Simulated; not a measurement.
# SrBi2Y6, PBE: a self-consistent calculation at fixed positions

Program: an electronic-structure code (development build), plane waves with its own PAW datasets. The cell is a known structure type with other elements put in, at an estimated volume. It was generated, and needn't be a real material.

## Input

Lengths are in Å, energies in eV and positions fractional. Keys for the starting density, mixing and convergence are left out.

```yaml
crystal:
  lattice:
    - [3.349298, 5.801154, 0.0]
    - [-3.349298, 5.801154, 0.0]
    - [0.0, 0.0, 6.456071]
  atoms:
    - { symbol: Sr, position: [0.0, 0.0, 0.0] }
    - { symbol: Bi, position: [0.33333, 0.33334, 0.5] }
    - { symbol: Bi, position: [0.66667, 0.66666, 0.5] }
    - { symbol: "Y", position: [0.6278, 0.3722, 0.2764] }
    - { symbol: "Y", position: [0.0, 0.6278, 0.2764] }
    - { symbol: "Y", position: [0.3722, 0.0, 0.2764] }
    - { symbol: "Y", position: [0.0, 0.3722, 0.7236] }
    - { symbol: "Y", position: [0.3722, 0.6278, 0.7236] }
    - { symbol: "Y", position: [0.6278, 0.0, 0.7236] }
kpoints:
  mp_grid: { grid: [3, 3, 3], shift: [0.0, 0.0, 0.5] }
magnetization:
  spin_polarized: false
scf:
  occupations: { method: methfessel_paxton, width: 0.0316 }
  lower_state_search: "off"
hamiltonian:
  pseudopotentials: { kind: paw }
  xc: pbe
basis:
  ecutwfc: 420
```

## Result

- Free energy: -51415.9142 eV per cell, -5712.8794 eV per atom (its zero depends on the PAW datasets)
- Energy extrapolated to zero smearing: -51415.9142 eV per cell
- Valence electrons: 106
- k-points at the start of the run: 7
- Spin: not polarised

Electrons near each atom are the smooth valence density's integral over a sphere (radii in Å: Sr 1.40, Bi 1.40, Y 1.40). The spheres may overlap, only waves up to 11 Å⁻¹ are summed, and the values aren't ionic charges.

| Atom | Electrons |
|---|---|
| Sr 1 | 8.30 |
| Bi 2 | 13.89 |
| Bi 3 | 13.89 |
| Y 4 | 9.24 |
| Y 5 | 9.24 |
| Y 6 | 9.24 |
| Y 7 | 9.24 |
| Y 8 | 9.24 |
| Y 9 | 9.24 |

Long-wave Fourier components of the smooth valence density, as its integral over the cell times exp(-iG·r), in electrons:

| h k l | d, Å | Re | Im |
|---|---|---|---|
| 0 0 1 | 6.456 | -26.7 | 0.00 |
| 0 1 0 | 5.801 | -11.5 | 0.00 |
| 1 0 0 | 5.801 | -11.5 | 0.00 |
| 1 1 0 | 5.801 | -11.5 | 0.00 |
| 0 1 1 | 4.315 | 18.2 | 0.00 |
| 0 1 -1 | 4.315 | 18.2 | 0.00 |
| 1 0 1 | 4.315 | 18.2 | 0.00 |
| 1 0 -1 | 4.315 | 18.2 | 0.00 |
| 1 1 1 | 4.315 | 18.2 | 0.00 |
| 1 1 -1 | 4.315 | 18.2 | 0.00 |
| 1 2 0 | 3.349 | 6.09 | 0.00 |
| 1 -1 0 | 3.349 | 6.09 | 0.00 |
| 2 1 0 | 3.349 | 6.09 | 0.00 |
| 0 0 2 | 3.228 | -10.0 | 0.00 |

This state isn't known to be the ground state.
